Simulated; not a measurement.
# Tb2Na4, r2SCAN: a self-consistent calculation at fixed positions

Program: an electronic-structure code (development build), plane waves with its own PAW datasets. The cell is a known structure type with other elements put in, then strained and with its atoms displaced. It was generated, and needn't be a real material.

## Input

Lengths are in Å, energies in eV and positions fractional. Keys for the starting density, mixing and convergence are left out.

```yaml
crystal:
  lattice:
    - [-2.603172, 3.871912, 3.955925]
    - [4.980614, -0.006963, -0.126418]
    - [2.592175, 3.860099, -3.951416]
  atoms:
    - { symbol: Tb, position: [0.787743, 0.528961, 0.701612] }
    - { symbol: Tb, position: [0.174965, 0.461298, 0.289367] }
    - { symbol: Na, position: [0.212176, 0.167079, 0.903238] }
    - { symbol: Na, position: [0.618171, 0.161077, 0.260415] }
    - { symbol: Na, position: [0.783754, 0.847434, 0.101612] }
    - { symbol: Na, position: [0.408865, 0.835694, 0.722215] }
kpoints:
  mp_grid: { grid: [4, 5, 4], shift: [0.0, 0.5, 0.5] }
magnetization:
  spin_polarized: false
scf:
  occupations: { method: fermi_dirac, width: 0.0357 }
  lower_state_search: standard
hamiltonian:
  pseudopotentials: { kind: paw }
  xc: r2scan
basis:
  ecutwfc: 500
```

## Result

- Free energy: -25853.0506 eV per cell, -4308.8418 eV per atom (its zero depends on the PAW datasets)
- Energy extrapolated to zero smearing: -25852.9988 eV per cell
- Valence electrons: 74
- k-points at the start of the run: 40
- Spin: not polarised

Electrons near each atom are the smooth valence density's integral over a sphere (radii in Å: Tb 1.40, Na 1.40). The spheres may overlap, only waves up to 11 Å⁻¹ are summed, and the values aren't ionic charges.

| Atom | Electrons |
|---|---|
| Tb 1 | 16.78 |
| Tb 2 | 16.77 |
| Na 3 | 8.49 |
| Na 4 | 8.51 |
| Na 5 | 8.51 |
| Na 6 | 8.47 |

Long-wave Fourier components of the smooth valence density, as its integral over the cell times exp(-iG·r), in electrons:

| h k l | d, Å | Re | Im |
|---|---|---|---|
| 1 0 0 | 5.485 | 1.93 | 2.41 |
| 0 0 1 | 5.479 | 2.42 | -0.54 |
| 1 -1 -1 | 4.295 | -10.7 | -1.94 |
| 1 -1 0 | 4.189 | -3.86 | 1.80 |
| 0 1 1 | 4.179 | 2.04 | -1.61 |
| 0 1 0 | 4.093 | -11.7 | -1.13 |
| 1 0 -1 | 3.886 | 8.89 | 2.83 |
| 1 0 1 | 3.866 | -5.70 | -4.25 |
| 2 -1 -1 | 2.916 | -22.1 | -4.02 |
| 1 -1 -2 | 2.910 | 24.6 | -1.76 |
| 2 -1 0 | 2.878 | 30.0 | 1.68 |
| 0 1 2 | 2.869 | 29.6 | 0.42 |
| 1 -1 1 | 2.813 | 30.9 | 3.14 |
| 1 1 1 | 2.808 | 31.2 | 3.53 |

This state isn't known to be the ground state.
